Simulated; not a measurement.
# Ba4O12Tb2Sb2, r2SCAN +U: a self-consistent calculation at fixed positions

Program: an electronic-structure code (development build), plane waves with its own PAW datasets. The cell is a slab in vacuum. It was generated, and needn't be a real material.

## Input

Lengths are in Å, energies in eV and positions fractional. Keys for the starting density, mixing and convergence are left out.

```yaml
crystal:
  lattice:
    - [6.071733, 0.0, 0.0]
    - [0.030558, -6.025231, 0.0]
    - [0.0, 0.0, 23.60538164]
  atoms:
    - { symbol: Ba, position: [0.626194, 0.858363, 0.45331426] }
    - { symbol: Ba, position: [0.130621, 0.359445, 0.63785425] }
    - { symbol: Ba, position: [0.129015, 0.373622, 0.45514411] }
    - { symbol: Ba, position: [0.62014, 0.836729, 0.63564463] }
    - { symbol: O, position: [0.358304, 0.640781, 0.36347119] }
    - { symbol: O, position: [0.862902, 0.116291, 0.54682784] }
    - { symbol: O, position: [0.122042, 0.867769, 0.44795351] }
    - { symbol: O, position: [0.618616, 0.35562, 0.63204143] }
    - { symbol: O, position: [0.895226, 0.117948, 0.36613786] }
    - { symbol: O, position: [0.396589, 0.580501, 0.54707132] }
    - { symbol: O, position: [0.626167, 0.364876, 0.46066026] }
    - { symbol: O, position: [0.129391, 0.834665, 0.63991262] }
    - { symbol: O, position: [0.358664, 0.111315, 0.36008738] }
    - { symbol: O, position: [0.849751, 0.587564, 0.54644309] }
    - { symbol: O, position: [0.887527, 0.644417, 0.36085356] }
    - { symbol: O, position: [0.382057, 0.110927, 0.5467813] }
    - { symbol: Tb, position: [0.634082, 0.376856, 0.36717577], spin: -6.0 }
    - { symbol: Tb, position: [0.114692, 0.870105, 0.5461539], spin: 6.0 }
    - { symbol: Sb, position: [0.115403, 0.87892, 0.36438778] }
    - { symbol: Sb, position: [0.617477, 0.363879, 0.54279169] }
kpoints:
  mp_grid: { grid: [3, 3, 1], shift: [0.0, 0.0, 0.0] }
magnetization:
  spin_polarized: true
scf:
  occupations: { method: gaussian, width: 0.1934 }
hamiltonian:
  pseudopotentials: { kind: paw }
  xc: r2scan
  hubbard:
    projectors: all-electron-ortho-atomic
    sites: [{ species: Tb, l: f, u: 7.79, j: 0.67 }]
efield:
  axis: 3
  dipole_correction: true
basis:
  ecutwfc: 500
```

## Result

- Free energy: -63612.9958 eV per cell, -3180.6498 eV per atom (its zero depends on the PAW datasets)
- Energy extrapolated to zero smearing: -63612.9958 eV per cell
- Valence electrons: 180
- k-points at the start of the run: 5
- Spin: collinear
- Total spin moment of the cell: about 0.0 μB

Electrons near each atom are the smooth valence density's integral over a sphere (radii in Å: Ba 1.40, O 0.95, Tb 1.40, Sb 1.40). The spheres may overlap, only waves up to 11 Å⁻¹ are summed, and the values aren't ionic charges. The spin moments are the program's own, from other spheres that don't overlap.

| Atom | Electrons | Spin moment, μB |
|---|---|---|
| Ba 1 | 7.33 | 0.00 |
| Ba 2 | 7.30 | 0.00 |
| Ba 3 | 7.33 | 0.00 |
| Ba 4 | 7.30 | 0.00 |
| O 5 | 5.65 | 0.01 |
| O 6 | 5.72 | -0.01 |
| O 7 | 5.75 | 0.00 |
| O 8 | 5.61 | 0.00 |
| O 9 | 5.72 | 0.01 |
| O 10 | 5.79 | 0.00 |
| O 11 | 5.79 | 0.01 |
| O 12 | 5.59 | -0.01 |
| O 13 | 5.64 | 0.01 |
| O 14 | 5.75 | -0.01 |
| O 15 | 5.70 | 0.01 |
| O 16 | 5.71 | -0.01 |
| Tb 17 | 16.76 | -5.91 |
| Tb 18 | 16.95 | 5.87 |
| Sb 19 | 13.58 | 0.00 |
| Sb 20 | 13.91 | 0.00 |

Long-wave Fourier components of the smooth valence density, as its integral over the cell times exp(-iG·r), in electrons:

| h k l | d, Å | Re | Im |
|---|---|---|---|
| 0 0 1 | 23.605 | -144 | -12.2 |
| 0 0 2 | 11.803 | 61.0 | 11.6 |
| 0 0 3 | 7.869 | 15.3 | 5.16 |
| 1 0 0 | 6.072 | 0.96 | 0.69 |
| 0 1 0 | 6.025 | -1.19 | 0.92 |
| 0 0 4 | 5.901 | -43.1 | -29.6 |
| 1 0 1 | 5.880 | 1.45 | -1.15 |
| 1 0 -1 | 5.880 | -2.60 | -0.60 |
| 0 1 1 | 5.838 | -0.75 | -0.34 |
| 0 1 -1 | 5.838 | 2.29 | -0.42 |
| 1 0 2 | 5.399 | -2.88 | 1.43 |
| 1 0 -2 | 5.399 | 2.53 | 0.61 |
| 0 1 2 | 5.366 | 2.20 | -1.06 |
| 0 1 -2 | 5.366 | -1.77 | -0.28 |

This state isn't known to be the ground state. An open f shell has many self-consistent states, and a run often ends in a higher one.
